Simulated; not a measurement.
# O2TlCs2, r2SCAN: a self-consistent calculation at fixed positions

Program: an electronic-structure code (development build), plane waves with its own PAW datasets. The cell is a known structure type with other elements put in, at an estimated volume. It was generated, and needn't be a real material.

## Input

Lengths are in Å, energies in eV and positions fractional. Keys for the starting density, mixing and convergence are left out.

```yaml
crystal:
  lattice:
    - [0.0, 4.373952, 0.0]
    - [4.373952, 0.0, 0.0]
    - [2.186976, 2.186976, -7.294948]
  atoms:
    - { symbol: O, position: [0.136, 0.136, 0.728] }
    - { symbol: O, position: [0.864, 0.864, 0.272] }
    - { symbol: Tl, position: [0.0, 0.0, 0.0] }
    - { symbol: Cs, position: [0.343, 0.343, 0.314] }
    - { symbol: Cs, position: [0.657, 0.657, 0.686] }
kpoints:
  mp_grid: { grid: [4, 4, 3], shift: [0.5, 0.5, 0.5] }
magnetization:
  spin_polarized: false
scf:
  occupations: { method: fermi_dirac }
  lower_state_search: "off"
hamiltonian:
  pseudopotentials: { kind: paw }
  xc: r2scan
basis:
  ecutwfc: 500
```

## Result

- Free energy: -23966.7688 eV per cell, -4793.3538 eV per atom (its zero depends on the PAW datasets)
- Energy extrapolated to zero smearing: -23966.7235 eV per cell
- Valence electrons: 43
- k-points at the start of the run: 16
- Spin: not polarised

Electrons near each atom are the smooth valence density's integral over a sphere (radii in Å: O 0.95, Tl 1.40, Cs 1.40). The spheres may overlap, only waves up to 11 Å⁻¹ are summed, and the values aren't ionic charges.

| Atom | Electrons |
|---|---|
| O 1 | 5.59 |
| O 2 | 5.59 |
| Tl 3 | 11.57 |
| Cs 4 | 6.70 |
| Cs 5 | 6.70 |

Long-wave Fourier components of the smooth valence density, as its integral over the cell times exp(-iG·r), in electrons:

| h k l | d, Å | Re | Im |
|---|---|---|---|
| 0 0 1 | 7.295 | 4.09 | 0.00 |
| 0 1 0 | 4.190 | 10.6 | 0.00 |
| 0 1 1 | 4.190 | 10.6 | 0.00 |
| 1 0 0 | 4.190 | 10.6 | 0.00 |
| 1 0 1 | 4.190 | 10.6 | 0.00 |
| 0 0 2 | 3.647 | -7.53 | 0.00 |
| 0 1 2 | 3.252 | 6.23 | 0.00 |
| 0 1 -1 | 3.252 | 6.23 | 0.00 |
| 1 0 2 | 3.252 | 6.23 | 0.00 |
| 1 0 -1 | 3.252 | 6.23 | 0.00 |
| 1 1 1 | 3.093 | 22.7 | 0.00 |
| 1 -1 0 | 3.093 | 22.7 | 0.00 |
| 1 1 0 | 2.848 | 3.17 | 0.00 |
| 1 1 2 | 2.848 | 3.17 | 0.00 |

This state isn't known to be the ground state.
